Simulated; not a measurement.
# Rb2N3O6, PBE: a self-consistent calculation at fixed positions

Program: an electronic-structure code (development build), plane waves with its own PAW datasets. The cell is a known structure type with other elements put in, then strained and with its atoms displaced. It was generated, and needn't be a real material.

## Input

Lengths are in Å, energies in eV and positions fractional. Keys for the starting density, mixing and convergence are left out.

```yaml
crystal:
  lattice:
    - [5.449483, -0.023343, -0.013583]
    - [-0.023343, 5.514969, 0.029253]
    - [-0.013583, 0.029253, 5.490851]
  atoms:
    - { symbol: Rb, position: [0.992318, 0.005563, 0.979846] }
    - { symbol: Rb, position: [0.497293, 0.490535, 0.510847] }
    - { symbol: "N", position: [0.993423, 0.498478, 0.501453] }
    - { symbol: "N", position: [0.489527, 0.989323, 0.507139] }
    - { symbol: "N", position: [0.50474, 0.501558, 0.991701] }
    - { symbol: O, position: [0.001536, 0.243355, 0.502945] }
    - { symbol: O, position: [0.999142, 0.757986, 0.507834] }
    - { symbol: O, position: [0.503789, 0.01096, 0.252271] }
    - { symbol: O, position: [0.502206, 0.008773, 0.767637] }
    - { symbol: O, position: [0.234617, 0.496694, 0.999361] }
    - { symbol: O, position: [0.748259, 0.48469, 0.999046] }
kpoints:
  mp_grid: { grid: [4, 3, 4], shift: [0.0, 0.0, 0.5] }
magnetization:
  spin_polarized: false
scf:
  occupations: { method: fermi_dirac }
  lower_state_search: "off"
hamiltonian:
  pseudopotentials: { kind: paw }
  xc: pbe
basis:
  ecutwfc: 420
```

## Result

- Free energy: -11071.3920 eV per cell, -1006.4902 eV per atom (its zero depends on the PAW datasets)
- Energy extrapolated to zero smearing: -11071.1465 eV per cell
- Valence electrons: 69
- k-points at the start of the run: 24
- Spin: not polarised

Electrons near each atom are the smooth valence density's integral over a sphere (radii in Å: Rb 1.40, N 1.02, O 0.95). The spheres may overlap, only waves up to 11 Å⁻¹ are summed, and the values aren't ionic charges.

| Atom | Electrons |
|---|---|
| Rb 1 | 7.47 |
| Rb 2 | 7.56 |
| N 3 | 5.04 |
| N 4 | 5.03 |
| N 5 | 5.15 |
| O 6 | 5.55 |
| O 7 | 5.51 |
| O 8 | 5.56 |
| O 9 | 5.53 |
| O 10 | 5.47 |
| O 11 | 5.67 |

Long-wave Fourier components of the smooth valence density, as its integral over the cell times exp(-iG·r), in electrons:

| h k l | d, Å | Re | Im |
|---|---|---|---|
| 0 1 0 | 5.515 | -3.77 | -1.62 |
| 0 0 1 | 5.491 | -3.84 | 2.19 |
| 1 0 0 | 5.449 | -3.82 | 0.37 |
| 0 1 1 | 3.912 | -2.80 | -0.48 |
| 1 -1 0 | 3.893 | -2.95 | -0.32 |
| 1 0 -1 | 3.877 | -2.77 | 0.30 |
| 0 1 -1 | 3.870 | -2.43 | -0.89 |
| 1 1 0 | 3.860 | -2.26 | 0.35 |
| 1 0 1 | 3.858 | -2.74 | 0.89 |
| 1 -1 -1 | 3.192 | 8.01 | -0.29 |
| 1 1 1 | 3.163 | 8.82 | 1.28 |
| 1 -1 1 | 3.159 | 8.13 | 1.59 |
| 1 1 -1 | 3.152 | 8.82 | -0.59 |
| 0 2 0 | 2.757 | 23.8 | 0.61 |

This state isn't known to be the ground state.
